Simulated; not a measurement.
# TeSm, r2SCAN +U with spin-orbit coupling: a self-consistent calculation at fixed positions

Program: an electronic-structure code (development build), plane waves with its own PAW datasets. The cell matches entry 9008722 of the Crystallography Open Database, at 1.013 times its volume per atom.

## Input

Lengths are in Å, energies in eV and positions fractional. Keys for the starting density, mixing and convergence are left out.

```yaml
crystal:
  lattice:
    - [0.0, 3.311488, 3.311488]
    - [3.311488, 0.0, 3.311488]
    - [3.311488, 3.311488, 0.0]
  atoms:
    - { symbol: Te, position: [0.5, 0.5, 0.5] }
    - { symbol: Sm, position: [0.0, 0.0, 0.0], spin: 5, spin_axis: [-0.3875, 0.63797, 0.66546] }
kpoints:
  mp_grid: { grid: [5, 5, 5], shift: [0.0, 0.0, 0.0] }
magnetization:
  noncollinear: true
  spin_orbit: true
scf:
  occupations: { method: fermi_dirac }
hamiltonian:
  pseudopotentials: { kind: paw_fr }
  xc: r2scan
  hubbard:
    projectors: all-electron-ortho-atomic
    sites: [{ species: Sm, l: f, u: 3.42, j: 0.66 }]
basis:
  ecutwfc: 500
```

## Result

- Free energy: -15228.0192 eV per cell, -7614.0096 eV per atom (its zero depends on the PAW datasets)
- Energy extrapolated to zero smearing: -15228.0071 eV per cell
- Valence electrons: 32
- k-points at the start of the run: 63
- Spin: spinor wavefunctions
- Total spin moment of the cell: about (-2.3, 3.8, 4.0) μB

Electrons near each atom are the smooth valence density's integral over a sphere (radii in Å: Te 1.40, Sm 1.40). The spheres may overlap, only waves up to 11 Å⁻¹ are summed, and the values aren't ionic charges. The spin moments are the program's own, under a smooth weight round each atom that overlaps its neighbours', so an atom can show some of a neighbour's spin and they needn't add up to the total.

| Atom | Electrons | Spin moment (x, y, z), μB |
|---|---|---|
| Te 1 | 14.24 | 0.02, -0.03, -0.03 |
| Sm 2 | 13.73 | -2.13, 3.51, 3.66 |

Eigenvalues of the Hubbard occupation matrices (spin and orbital together):

- Sm 2 4f: 0.00 0.00 0.00 0.00 0.00 0.00 0.00 0.00 0.94 0.98 0.99 1.00 1.00 1.00

Long-wave Fourier components of the smooth valence density, as its integral over the cell times exp(-iG·r), in electrons:

| h k l | d, Å | Re | Im |
|---|---|---|---|
| 0 0 1 | 3.824 | -0.72 | 0.00 |
| 0 1 0 | 3.824 | -0.72 | 0.00 |
| 1 0 0 | 3.824 | -0.72 | 0.00 |
| 1 1 1 | 3.824 | -0.72 | 0.00 |
| 0 1 1 | 3.312 | 19.9 | 0.00 |
| 1 0 1 | 3.312 | 19.9 | 0.00 |
| 1 1 0 | 3.312 | 19.9 | 0.00 |
| 0 1 -1 | 2.342 | 14.0 | 0.00 |
| 1 0 -1 | 2.342 | 14.0 | 0.00 |
| 1 1 2 | 2.342 | 14.0 | 0.00 |
| 1 2 1 | 2.342 | 14.0 | 0.00 |
| 1 -1 0 | 2.342 | 14.0 | 0.00 |
| 2 1 1 | 2.342 | 14.0 | 0.00 |
| 0 1 2 | 1.997 | -0.57 | 0.00 |

This state isn't known to be the ground state. An open f shell has many self-consistent states, and a run often ends in a higher one.
